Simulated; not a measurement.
# ErSb2, r2SCAN: a self-consistent calculation at fixed positions

Program: an electronic-structure code (development build), plane waves with its own PAW datasets. The cell is a crystal's, with a point defect. It was generated, and needn't be a real material.

## Input

Lengths are in Å, energies in eV and positions fractional. Keys for the starting density, mixing and convergence are left out.

```yaml
crystal:
  lattice:
    - [-6.02476, 2.997401, 3.0968]
    - [3.005488, 0.063955, 3.019059]
    - [3.096247, 3.191938, -0.026804]
  atoms:
    - { symbol: Er, position: [0.500391, 0.500915, 0.506004] }
    - { symbol: Sb, position: [0.255974, 0.758686, 0.745114] }
    - { symbol: Sb, position: [0.736518, 0.239833, 0.244411] }
kpoints:
  mp_grid: { grid: [3, 5, 5], shift: [0.0, 0.0, 0.5] }
magnetization:
  spin_polarized: false
scf:
  occupations: { method: fermi_dirac }
  lower_state_search: standard
hamiltonian:
  pseudopotentials: { kind: paw }
  xc: r2scan
basis:
  ecutwfc: 500
```

## Result

- Free energy: -25094.7020 eV per cell, -8364.9007 eV per atom (its zero depends on the PAW datasets)
- Energy extrapolated to zero smearing: -25094.4911 eV per cell
- Valence electrons: 52
- k-points at the start of the run: 38
- Spin: not polarised

Electrons near each atom are the smooth valence density's integral over a sphere (radii in Å: Er 1.40, Sb 1.40). The spheres may overlap, only waves up to 11 Å⁻¹ are summed, and the values aren't ionic charges.

| Atom | Electrons |
|---|---|
| Er 1 | 20.01 |
| Sb 2 | 13.01 |
| Sb 3 | 13.04 |

Long-wave Fourier components of the smooth valence density, as its integral over the cell times exp(-iG·r), in electrons:

| h k l | d, Å | Re | Im |
|---|---|---|---|
| 1 0 0 | 7.024 | -21.6 | 0.02 |
| 0 0 1 | 3.800 | -16.4 | 0.63 |
| 1 -1 -1 | 3.689 | -16.2 | -0.68 |
| 0 1 0 | 3.648 | -14.9 | 0.10 |
| 1 0 -1 | 3.612 | -4.14 | 0.76 |
| 0 1 1 | 3.569 | -4.07 | -1.46 |
| 2 0 0 | 3.512 | -3.90 | -1.02 |
| 1 -1 0 | 3.472 | -3.98 | -0.32 |
| 1 0 1 | 3.125 | 33.1 | 0.44 |
| 1 1 0 | 3.045 | 32.3 | 0.38 |
| 2 -1 -1 | 3.029 | 32.3 | 0.73 |
| 1 1 1 | 2.839 | -11.8 | 0.78 |
| 2 0 -1 | 2.833 | -11.8 | -0.44 |
| 2 -1 0 | 2.760 | -12.6 | 0.04 |

This state isn't known to be the ground state.
